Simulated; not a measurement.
# Cs2Cl2I6, a composed functional: a self-consistent calculation at fixed positions

Program: an electronic-structure code (development build), plane waves with its own PAW datasets. The cell is a known structure type with other elements put in, at an estimated volume. It was generated, and needn't be a real material.

## Input

Lengths are in Å, energies in eV and positions fractional. Keys for the starting density, mixing and convergence are left out.

```yaml
crystal:
  lattice:
    - [8.161813, 0.0, 0.0]
    - [-4.080907, 7.06834, 0.0]
    - [0.0, 0.0, 6.837543]
  atoms:
    - { symbol: Cs, position: [0.3333, 0.6667, 0.75] }
    - { symbol: Cs, position: [0.6666, 0.3333, 0.25] }
    - { symbol: Cl, position: [0.0, 0.0, 0.0] }
    - { symbol: Cl, position: [0.0, 0.0, 0.5] }
    - { symbol: I, position: [0.15948, 0.31895, 0.25] }
    - { symbol: I, position: [0.84053, 0.15948, 0.75] }
    - { symbol: I, position: [0.68105, 0.84053, 0.25] }
    - { symbol: I, position: [0.84052, 0.68105, 0.75] }
    - { symbol: I, position: [0.15947, 0.84052, 0.25] }
    - { symbol: I, position: [0.31895, 0.15947, 0.75] }
kpoints:
  mp_grid: { grid: [2, 2, 2], shift: [0, 0, 0] }
magnetization:
  spin_polarized: false
scf:
  occupations: { method: fermi_dirac }
hamiltonian:
  pseudopotentials: { kind: paw }
  xc:
    exchange: pbe
    correlation: pbe
    exx: { coeff: 0.482, omega: 0.198 }
basis:
  ecutwfc: 420
```

## Result

The hybrid ran on the mesh above. Its free energy and density were then corrected to a 3×3×3 mesh, by adding the change that a PBE run showed between the two meshes.

- Free energy: -58652.6895 eV per cell, -5865.2690 eV per atom (its zero depends on the PAW datasets)
- Valence electrons: 134
- k-points at the start of the run: 6
- Spin: not polarised

Electrons near each atom are the smooth valence density's integral over a sphere (radii in Å: Cs 1.40, Cl 1.28, I 1.40). The spheres may overlap, only waves up to 11 Å⁻¹ are summed, and the values aren't ionic charges.

| Atom | Electrons |
|---|---|
| Cs 1 | 6.68 |
| Cs 2 | 6.68 |
| Cl 3 | 6.16 |
| Cl 4 | 6.16 |
| I 5 | 15.00 |
| I 6 | 15.00 |
| I 7 | 15.00 |
| I 8 | 15.00 |
| I 9 | 15.00 |
| I 10 | 15.00 |

Long-wave Fourier components of the smooth valence density, as its integral over the cell times exp(-iG·r), in electrons:

| h k l | d, Å | Re | Im |
|---|---|---|---|
| 0 1 0 | 7.068 | 25.2 | 0.00 |
| 1 0 0 | 7.068 | 25.2 | 0.00 |
| 1 -1 0 | 7.068 | 25.2 | 0.00 |
| 0 1 1 | 4.914 | 11.5 | 0.00 |
| 0 1 -1 | 4.914 | -11.5 | 0.00 |
| 1 0 1 | 4.914 | -11.5 | 0.00 |
| 1 0 -1 | 4.914 | 11.5 | 0.00 |
| 1 -1 1 | 4.914 | 11.5 | 0.00 |
| 1 -1 -1 | 4.914 | -11.5 | 0.00 |
| 1 1 0 | 4.081 | -6.01 | 0.00 |
| 1 -2 0 | 4.081 | -6.01 | 0.00 |
| 2 -1 0 | 4.081 | -6.01 | 0.01 |
| 0 2 0 | 3.534 | -29.8 | 0.00 |
| 2 0 0 | 3.534 | -29.8 | 0.00 |

This state isn't known to be the ground state.
